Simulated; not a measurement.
# Mn2I4, r2SCAN: a self-consistent calculation at fixed positions

Program: an electronic-structure code (development build), plane waves with its own PAW datasets. The cell is a crystal's, with a point defect. It was generated, and needn't be a real material.

## Input

Lengths are in Å, energies in eV and positions fractional. Keys for the starting density, mixing and convergence are left out.

```yaml
crystal:
  lattice:
    - [6.190734, 3.577823, 0.001289]
    - [-2.062068, 3.575208, 0.003415]
    - [4.124658, 0.006766, 6.77379]
  atoms:
    - { symbol: Mn, position: [0.041604, 0.978126, 0.979309] }
    - { symbol: I, position: [0.525336, 0.503523, 0.983678] }
    - { symbol: I, position: [0.063322, 0.598949, 0.225124] }
    - { symbol: I, position: [0.530755, 0.119785, 0.269153] }
    - { symbol: Mn, position: [0.430526, 0.915542, 0.757863] }
    - { symbol: I, position: [0.957149, 0.35304, 0.726288] }
kpoints:
  mp_grid: { grid: [3, 5, 3], shift: [0.0, 0.5, 0.5] }
magnetization:
  spin_polarized: false
scf:
  occupations: { method: fermi_dirac }
  lower_state_search: "off"
hamiltonian:
  pseudopotentials: { kind: paw }
  xc: r2scan
basis:
  ecutwfc: 500
```

## Result

- Free energy: -37912.0046 eV per cell, -6318.6674 eV per atom (its zero depends on the PAW datasets)
- Energy extrapolated to zero smearing: -37911.8714 eV per cell
- Valence electrons: 98
- k-points at the start of the run: 23
- Spin: not polarised

Electrons near each atom are the smooth valence density's integral over a sphere (radii in Å: Mn 1.40, I 1.40). The spheres may overlap, only waves up to 11 Å⁻¹ are summed, and the values aren't ionic charges.

| Atom | Electrons |
|---|---|
| Mn 1 | 13.99 |
| I 2 | 15.07 |
| I 3 | 15.07 |
| I 4 | 15.12 |
| Mn 5 | 13.89 |
| I 6 | 15.06 |

Long-wave Fourier components of the smooth valence density, as its integral over the cell times exp(-iG·r), in electrons:

| h k l | d, Å | Re | Im |
|---|---|---|---|
| 0 0 1 | 6.775 | 27.6 | 1.97 |
| 1 0 1 | 6.325 | -1.09 | -0.21 |
| 1 0 0 | 6.323 | -0.40 | -5.95 |
| 0 1 0 | 3.950 | 1.49 | -3.23 |
| 0 1 -1 | 3.946 | -3.53 | 1.67 |
| 1 0 2 | 3.819 | -0.23 | -7.53 |
| 1 0 -1 | 3.818 | 0.45 | -5.00 |
| 1 1 0 | 3.576 | -0.90 | -4.37 |
| 2 0 1 | 3.575 | -6.49 | -9.65 |
| 1 -1 1 | 3.573 | 6.06 | -3.61 |
| 0 0 2 | 3.387 | -21.5 | 2.62 |
| 1 1 1 | 3.164 | 57.0 | 2.26 |
| 2 0 2 | 3.162 | -11.9 | -8.15 |
| 1 -1 0 | 3.162 | -18.1 | -6.35 |

This state isn't known to be the ground state.
